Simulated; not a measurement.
# O4Ca2Co2Cl2, a composed functional: a self-consistent calculation at fixed positions

Program: an electronic-structure code (development build), plane waves with its own PAW datasets. The cell is a known structure type with other elements put in, at an estimated volume. It was generated, and needn't be a real material.

## Input

Lengths are in Å, energies in eV and positions fractional. Keys for the starting density, mixing and convergence are left out.

```yaml
crystal:
  lattice:
    - [0.0, 3.82431415, 0.0]
    - [4.99468584, -1.91215758, 0.0]
    - [2.03624777, 0.0, -8.46206417]
  atoms:
    - { symbol: O, position: [0.6815, 0.363, 0.9461] }
    - { symbol: O, position: [0.3185, 0.637, 0.0539] }
    - { symbol: Ca, position: [0.6079, 0.2158, 0.7065] }
    - { symbol: Ca, position: [0.3921, 0.7842, 0.2935] }
    - { symbol: Co, position: [0.1372, 0.2744, 0.9999] }
    - { symbol: Co, position: [0.8628, 0.7256, 0.0001] }
    - { symbol: Cl, position: [0.3354, 0.6708, 0.6245] }
    - { symbol: Cl, position: [0.6646, 0.3292, 0.3755] }
    - { symbol: O, position: [0.0253, 0.0506, 0.8367] }
    - { symbol: O, position: [0.9747, 0.9494, 0.1633] }
kpoints:
  mp_grid: { grid: [5, 4, 2], shift: [0.0, 0.0, 0.0] }
magnetization:
  spin_polarized: false
scf:
  occupations: { method: fermi_dirac, width: 0.0464 }
  lower_state_search: "off"
hamiltonian:
  pseudopotentials: { kind: paw }
  xc: { exchange: { rpw86: 0.48, b88: 0.52 }, correlation: lyp }
basis:
  ecutwfc: 420
```

## Result

- Free energy: -18420.5745 eV per cell, -1842.0574 eV per atom (its zero depends on the PAW datasets)
- Energy extrapolated to zero smearing: -18420.5280 eV per cell
- Valence electrons: 92
- k-points at the start of the run: 22
- Spin: not polarised

Electrons near each atom are the smooth valence density's integral over a sphere (radii in Å: O 0.95, Ca 1.40, Co 1.39, Cl 1.28). The spheres may overlap, only waves up to 11 Å⁻¹ are summed, and the values aren't ionic charges.

| Atom | Electrons |
|---|---|
| O 1 | 5.63 |
| O 2 | 5.63 |
| Ca 3 | 8.54 |
| Ca 4 | 8.54 |
| Co 5 | 17.05 |
| Co 6 | 17.05 |
| Cl 7 | 6.25 |
| Cl 8 | 6.25 |
| O 9 | 5.66 |
| O 10 | 5.66 |

Long-wave Fourier components of the smooth valence density, as its integral over the cell times exp(-iG·r), in electrons:

| h k l | d, Å | Re | Im |
|---|---|---|---|
| 0 0 1 | 8.462 | 35.3 | 0.00 |
| 0 1 0 | 4.856 | -3.19 | 0.00 |
| 0 1 1 | 4.715 | 10.1 | 0.00 |
| 0 0 2 | 4.231 | 19.6 | 0.00 |
| 0 1 -1 | 3.842 | -15.0 | 0.00 |
| 0 1 2 | 3.639 | -7.12 | 0.00 |
| 1 0 0 | 3.558 | 8.68 | 0.00 |
| 1 -1 0 | 3.558 | 8.68 | 0.00 |
| 1 -1 -1 | 3.385 | 19.8 | 0.00 |
| 1 0 1 | 3.385 | 19.8 | 0.00 |
| 1 0 -1 | 3.184 | 27.1 | 0.00 |
| 1 -1 1 | 3.184 | 27.1 | 0.00 |
| 0 1 -2 | 2.874 | -21.1 | 0.00 |
| 1 0 2 | 2.846 | 10.2 | 0.00 |

This state isn't known to be the ground state.
